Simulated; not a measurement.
# In2Cl5Br, r2SCAN: a self-consistent calculation at fixed positions

Program: an electronic-structure code (development build), plane waves with its own PAW datasets. The cell is a crystal's, with a point defect. It was generated, and needn't be a real material.

## Input

Lengths are in Å, energies in eV and positions fractional. Keys for the starting density, mixing and convergence are left out.

```yaml
crystal:
  lattice:
    - [3.019033, 5.424713, 0.128718]
    - [3.30969, -5.592848, -0.12638]
    - [2.070965, -0.191497, -6.009038]
  atoms:
    - { symbol: In, position: [0.160749, 0.849785, 0.507168] }
    - { symbol: In, position: [0.841363, 0.165406, 0.517701] }
    - { symbol: Cl, position: [0.577756, 0.911407, 0.268549] }
    - { symbol: Cl, position: [0.072867, 0.413287, 0.737917] }
    - { symbol: Br, position: [0.413346, 0.079931, 0.772477] }
    - { symbol: Cl, position: [0.986681, 0.596671, 0.260915] }
    - { symbol: Cl, position: [0.760253, 0.772407, 0.732481] }
    - { symbol: Cl, position: [0.218408, 0.220421, 0.269479] }
kpoints:
  mp_grid: { grid: [4, 4, 3], shift: [0.0, 0.0, 0.5] }
magnetization:
  spin_polarized: false
scf:
  occupations: { method: fermi_dirac }
  lower_state_search: "off"
hamiltonian:
  pseudopotentials: { kind: paw }
  xc: r2scan
total_charge: -1
basis:
  ecutwfc: 500
```

## Result

- Free energy: -19437.3556 eV per cell, -2429.6694 eV per atom (its zero depends on the PAW datasets)
- Energy extrapolated to zero smearing: -19437.2849 eV per cell
- Valence electrons: 69
- k-points at the start of the run: 26
- Spin: not polarised

Electrons near each atom are the smooth valence density's integral over a sphere (radii in Å: In 1.40, Cl 1.28, Br 1.40). The spheres may overlap, only waves up to 11 Å⁻¹ are summed, and the values aren't ionic charges.

| Atom | Electrons |
|---|---|
| In 1 | 11.60 |
| In 2 | 11.60 |
| Cl 3 | 6.27 |
| Cl 4 | 6.32 |
| Br 5 | 6.19 |
| Cl 6 | 6.32 |
| Cl 7 | 6.34 |
| Cl 8 | 6.35 |

Long-wave Fourier components of the smooth valence density, as its integral over the cell times exp(-iG·r), in electrons:

| h k l | d, Å | Re | Im |
|---|---|---|---|
| 0 0 1 | 6.005 | -23.9 | 1.37 |
| 1 -1 0 | 5.499 | -10.4 | 1.65 |
| 0 1 0 | 5.334 | 13.3 | 0.25 |
| 1 0 0 | 5.179 | 13.7 | -2.04 |
| 0 1 1 | 4.797 | -9.21 | 0.04 |
| 1 0 1 | 4.547 | -14.4 | -0.12 |
| 1 -1 -1 | 4.151 | 6.99 | -1.57 |
| 1 -1 1 | 3.966 | 6.69 | -0.03 |
| 1 0 -1 | 3.499 | -7.05 | -0.55 |
| 0 1 -1 | 3.486 | -9.57 | -0.05 |
| 1 -2 0 | 3.176 | -12.8 | -0.86 |
| 1 1 1 | 3.109 | -14.1 | 1.99 |
| 1 -2 -1 | 3.091 | -6.25 | 2.62 |
| 2 -1 0 | 3.078 | -17.4 | -0.01 |

This state isn't known to be the ground state.
